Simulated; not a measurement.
# Sc2Al2B2, PBE: a self-consistent calculation at fixed positions

Program: an electronic-structure code (development build), plane waves with its own PAW datasets. The cell is a known structure type with other elements put in, at an estimated volume. It was generated, and needn't be a real material.

## Input

Lengths are in Å, energies in eV and positions fractional. Keys for the starting density, mixing and convergence are left out.

```yaml
crystal:
  lattice:
    - [3.341115, 0.0, 0.0]
    - [1.670558, -7.255936, 0.0]
    - [0.0, 0.0, -3.237175]
  atoms:
    - { symbol: Sc, position: [0.91002, 0.17996, 0.75] }
    - { symbol: Sc, position: [0.08998, 0.82004, 0.25] }
    - { symbol: Al, position: [0.30058, 0.39884, 0.25] }
    - { symbol: Al, position: [0.69942, 0.60116, 0.75] }
    - { symbol: B, position: [0.4645, 0.071, 0.25] }
    - { symbol: B, position: [0.5355, 0.929, 0.75] }
kpoints:
  mp_grid: { grid: [6, 3, 6], shift: [0.0, 0.0, 0.0] }
magnetization:
  spin_polarized: false
scf:
  occupations: { method: fermi_dirac, width: 0.0149 }
  lower_state_search: "off"
hamiltonian:
  pseudopotentials: { kind: paw }
  xc: pbe
basis:
  ecutwfc: 420
```

## Result

- Free energy: -5660.3604 eV per cell, -943.3934 eV per atom (its zero depends on the PAW datasets)
- Energy extrapolated to zero smearing: -5660.3584 eV per cell
- Valence electrons: 34
- k-points at the start of the run: 40
- Spin: not polarised

Electrons near each atom are the smooth valence density's integral over a sphere (radii in Å: Sc 1.40, Al 1.40, B 1.15). The spheres may overlap, only waves up to 11 Å⁻¹ are summed, and the values aren't ionic charges.

| Atom | Electrons |
|---|---|
| Sc 1 | 9.97 |
| Sc 2 | 9.97 |
| Al 3 | 2.28 |
| Al 4 | 2.28 |
| B 5 | 2.97 |
| B 6 | 2.97 |

Long-wave Fourier components of the smooth valence density, as its integral over the cell times exp(-iG·r), in electrons:

| h k l | d, Å | Re | Im |
|---|---|---|---|
| 0 1 0 | 7.256 | 9.48 | 0.00 |
| 0 2 0 | 3.628 | -6.49 | 0.00 |
| 1 0 0 | 3.256 | 8.04 | 0.00 |
| 1 1 0 | 3.256 | 8.04 | 0.00 |
| 0 1 1 | 2.956 | 9.57 | 0.00 |
| 0 1 -1 | 2.956 | -9.57 | 0.00 |
| 1 -1 0 | 2.749 | -2.80 | 0.00 |
| 1 2 0 | 2.749 | -2.80 | 0.00 |
| 0 3 0 | 2.419 | -9.61 | 0.00 |
| 0 2 1 | 2.415 | 6.56 | 0.00 |
| 0 2 -1 | 2.415 | -6.56 | 0.00 |
| 1 0 1 | 2.296 | -5.56 | 0.00 |
| 1 0 -1 | 2.296 | 5.56 | 0.00 |
| 1 1 1 | 2.296 | 5.56 | 0.00 |

This state isn't known to be the ground state.
